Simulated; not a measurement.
# Os4Hf4, r2SCANh: a self-consistent calculation at fixed positions

Program: an electronic-structure code (development build), plane waves with its own PAW datasets. The cell is strained, with displaced atoms. It was generated, and needn't be a real material.

## Input

Lengths are in Å, energies in eV and positions fractional. Keys for the starting density, mixing and convergence are left out.

```yaml
crystal:
  lattice:
    - [6.376342, 0.026583, 0.02482]
    - [0.026583, 6.456186, -0.05725]
    - [0.01241, -0.028625, 3.19086]
  atoms:
    - { symbol: Os, position: [0.247383, 0.229554, 0.443036] }
    - { symbol: Os, position: [0.28431, 0.719345, 0.516811] }
    - { symbol: Os, position: [0.732634, 0.276628, 0.451401] }
    - { symbol: Os, position: [0.739692, 0.710719, 0.510521] }
    - { symbol: Hf, position: [0.992199, 0.959842, 0.889525] }
    - { symbol: Hf, position: [0.996746, 0.494144, 0.111627] }
    - { symbol: Hf, position: [0.491999, 0.02597, 0.007073] }
    - { symbol: Hf, position: [0.520789, 0.494359, 0.960368] }
kpoints:
  mp_grid: { grid: [2, 2, 4], shift: [0, 0, 0] }
magnetization:
  spin_polarized: false
scf:
  occupations: { method: fermi_dirac }
hamiltonian:
  pseudopotentials: { kind: paw }
  xc: r2scanh
basis:
  ecutwfc: 500
```

## Result

The hybrid ran on the mesh above. Its free energy and density were then corrected to a 3×3×6 mesh, by adding the change that an r2SCAN run showed between the two meshes.

- Free energy: -108511.2203 eV per cell, -13563.9025 eV per atom (its zero depends on the PAW datasets)
- Valence electrons: 168
- k-points at the start of the run: 12
- Spin: not polarised

Electrons near each atom are the smooth valence density's integral over a sphere (radii in Å: Os 1.40, Hf 1.40). The spheres may overlap, only waves up to 11 Å⁻¹ are summed, and the values aren't ionic charges.

| Atom | Electrons |
|---|---|
| Os 1 | 15.13 |
| Os 2 | 15.11 |
| Os 3 | 15.34 |
| Os 4 | 15.36 |
| Hf 5 | 24.12 |
| Hf 6 | 24.54 |
| Hf 7 | 24.37 |
| Hf 8 | 24.82 |

Long-wave Fourier components of the smooth valence density, as its integral over the cell times exp(-iG·r), in electrons:

| h k l | d, Å | Re | Im |
|---|---|---|---|
| 0 1 0 | 6.455 | -7.77 | -0.03 |
| 1 0 0 | 6.376 | -5.06 | 3.70 |
| 1 1 0 | 4.555 | -0.16 | -1.14 |
| 1 -1 0 | 4.517 | 0.96 | -14.2 |
| 0 2 0 | 3.228 | 33.1 | -2.07 |
| 0 0 1 | 3.190 | 25.7 | -1.17 |
| 2 0 0 | 3.188 | 33.9 | 0.03 |
| 1 2 0 | 2.889 | -3.23 | 17.2 |
| 0 1 -1 | 2.881 | 14.3 | -17.5 |
| 1 -2 0 | 2.870 | 6.88 | -11.3 |
| 2 1 0 | 2.868 | -1.43 | 7.93 |
| 1 0 1 | 2.862 | -5.12 | -1.73 |
| 2 -1 0 | 2.849 | 8.38 | 5.66 |
| 1 0 -1 | 2.844 | -3.11 | 5.32 |

This state isn't known to be the ground state.
